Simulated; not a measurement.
# Sr2Mo2O8, PBE: a self-consistent calculation at fixed positions

Program: an electronic-structure code (development build), plane waves with its own PAW datasets. The cell matches entry 4001306 of the Crystallography Open Database, at 0.987 times its volume per atom.

## Input

Lengths are in Å, energies in eV and positions fractional. Keys for the starting density, mixing and convergence are left out.

```yaml
crystal:
  lattice:
    - [0.0, 5.388496, 0.0]
    - [5.388496, 0.0, 0.0]
    - [2.694248, 2.694248, -6.002598]
  atoms:
    - { symbol: Sr, position: [0.875, 0.625, 0.75] }
    - { symbol: Sr, position: [0.125, 0.375, 0.25] }
    - { symbol: Mo, position: [0.375, 0.125, 0.75] }
    - { symbol: Mo, position: [0.625, 0.875, 0.25] }
    - { symbol: O, position: [0.1579, 0.2806, 0.9134] }
    - { symbol: O, position: [0.7806, 0.9287, 0.4134] }
    - { symbol: O, position: [0.4287, 0.806, 0.9134] }
    - { symbol: O, position: [0.306, 0.6579, 0.4134] }
    - { symbol: O, position: [0.8421, 0.7194, 0.0866] }
    - { symbol: O, position: [0.2194, 0.0713, 0.5866] }
    - { symbol: O, position: [0.5713, 0.194, 0.0866] }
    - { symbol: O, position: [0.694, 0.3421, 0.5866] }
kpoints:
  mp_grid: { grid: [4, 4, 3], shift: [0.5, 0.5, 0.0] }
magnetization:
  spin_polarized: false
scf:
  occupations: { method: fermi_dirac }
  lower_state_search: "off"
hamiltonian:
  pseudopotentials: { kind: paw }
  xc: pbe
basis:
  ecutwfc: 420
```

## Result

- Free energy: -21551.0852 eV per cell, -1795.9238 eV per atom (its zero depends on the PAW datasets)
- Energy extrapolated to zero smearing: -21551.0852 eV per cell
- Valence electrons: 96
- k-points at the start of the run: 24
- Spin: not polarised

Electrons near each atom are the smooth valence density's integral over a sphere (radii in Å: Sr 1.40, Mo 1.40, O 0.95). The spheres may overlap, only waves up to 11 Å⁻¹ are summed, and the values aren't ionic charges.

| Atom | Electrons |
|---|---|
| Sr 1 | 8.04 |
| Sr 2 | 8.04 |
| Mo 3 | 14.43 |
| Mo 4 | 14.43 |
| O 5 | 5.76 |
| O 6 | 5.76 |
| O 7 | 5.76 |
| O 8 | 5.76 |
| O 9 | 5.76 |
| O 10 | 5.76 |
| O 11 | 5.76 |
| O 12 | 5.76 |

Long-wave Fourier components of the smooth valence density, as its integral over the cell times exp(-iG·r), in electrons:

| h k l | d, Å | Re | Im |
|---|---|---|---|
| 0 1 0 | 4.916 | 10.6 | 0.00 |
| 0 1 1 | 4.916 | 10.6 | 0.00 |
| 1 0 0 | 4.916 | -10.6 | 0.00 |
| 1 0 1 | 4.916 | 10.6 | 0.00 |
| 1 1 0 | 3.217 | -27.1 | 0.00 |
| 1 1 2 | 3.217 | 27.1 | 0.00 |
| 1 -1 1 | 3.217 | 27.1 | 0.00 |
| 1 -1 -1 | 3.217 | -27.1 | 0.00 |
| 0 1 2 | 3.213 | -12.2 | 0.00 |
| 0 1 -1 | 3.213 | -12.2 | 0.00 |
| 1 0 2 | 3.213 | 12.2 | 0.00 |
| 1 0 -1 | 3.213 | -12.2 | 0.00 |
| 0 0 2 | 3.001 | -7.67 | 0.00 |
| 0 2 1 | 2.694 | 2.96 | 0.00 |

This state isn't known to be the ground state.
